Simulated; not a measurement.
# Ti2Ge2Nd2, a composed functional: a self-consistent calculation at fixed positions

Program: an electronic-structure code (development build), plane waves with its own PAW datasets. The cell matches entry 1526896 of the Crystallography Open Database, at 0.990 times its volume per atom.

## Input

Lengths are in Å, energies in eV and positions fractional. Keys for the starting density, mixing and convergence are left out.

```yaml
crystal:
  lattice:
    - [4.096772, 0.0, 0.0]
    - [0.0, 4.096772, 0.0]
    - [0.0, 0.0, 7.81078]
  atoms:
    - { symbol: Ti, position: [0.75, 0.25, 0.0], spin: 1.0 }
    - { symbol: Ti, position: [0.25, 0.75, 0.0], spin: 1.0 }
    - { symbol: Ge, position: [0.25, 0.25, 0.225], spin: 0.0 }
    - { symbol: Ge, position: [0.75, 0.75, 0.775], spin: 0.0 }
    - { symbol: Nd, position: [0.25, 0.25, 0.652], spin: 3.0 }
    - { symbol: Nd, position: [0.75, 0.75, 0.348], spin: 3.0 }
kpoints:
  mp_grid: { grid: [5, 5, 3], shift: [0, 0, 0] }
magnetization:
  spin_polarized: true
scf:
  occupations: { method: fermi_dirac, width: 0.063 }
hamiltonian:
  pseudopotentials: { kind: paw }
  xc:
    exchange: pbe
    correlation: pbe
    exx: { coeff: 0.45, omega: 0.167 }
basis:
  ecutwfc: 420
```

## Result

- Free energy: -28269.1434 eV per cell, -4711.5239 eV per atom (its zero depends on the PAW datasets)
- Energy extrapolated to zero smearing: -28269.1350 eV per cell
- Valence electrons: 80
- k-points at the start of the run: 12
- Spin: collinear
- Total spin moment of the cell: about 11.6 μB

Electrons near each atom are the smooth valence density's integral over a sphere (radii in Å: Ti 1.40, Ge 1.40, Nd 1.40). The spheres may overlap, only waves up to 11 Å⁻¹ are summed, and the values aren't ionic charges. The spin moments are the program's own, from other spheres that don't overlap.

| Atom | Electrons | Spin moment, μB |
|---|---|---|
| Ti 1 | 10.90 | 1.36 |
| Ti 2 | 10.90 | 1.36 |
| Ge 3 | 13.22 | -0.12 |
| Ge 4 | 13.22 | -0.12 |
| Nd 5 | 11.45 | 3.34 |
| Nd 6 | 11.45 | 3.34 |

Long-wave Fourier components of the smooth valence density, as its integral over the cell times exp(-iG·r), in electrons:

| h k l | d, Å | Re | Im |
|---|---|---|---|
| 0 0 1 | 7.811 | 12.0 | 0.00 |
| 0 0 2 | 3.905 | -9.65 | 0.00 |
| 0 1 1 | 3.628 | -8.27 | 0.00 |
| 0 1 -1 | 3.628 | 8.27 | 0.00 |
| 1 0 1 | 3.628 | -8.27 | 0.00 |
| 1 0 -1 | 3.628 | 8.27 | 0.00 |
| 1 1 0 | 2.897 | -17.3 | 0.00 |
| 1 -1 0 | 2.897 | 17.3 | 0.00 |
| 0 1 2 | 2.827 | -17.1 | 0.00 |
| 0 1 -2 | 2.827 | 17.1 | 0.00 |
| 1 0 2 | 2.827 | -17.1 | 0.00 |
| 1 0 -2 | 2.827 | 17.1 | 0.00 |
| 1 1 1 | 2.716 | 17.0 | 0.00 |
| 1 1 -1 | 2.716 | 17.0 | 0.00 |

This state isn't known to be the ground state. An open f shell has many self-consistent states, and a run often ends in a higher one.
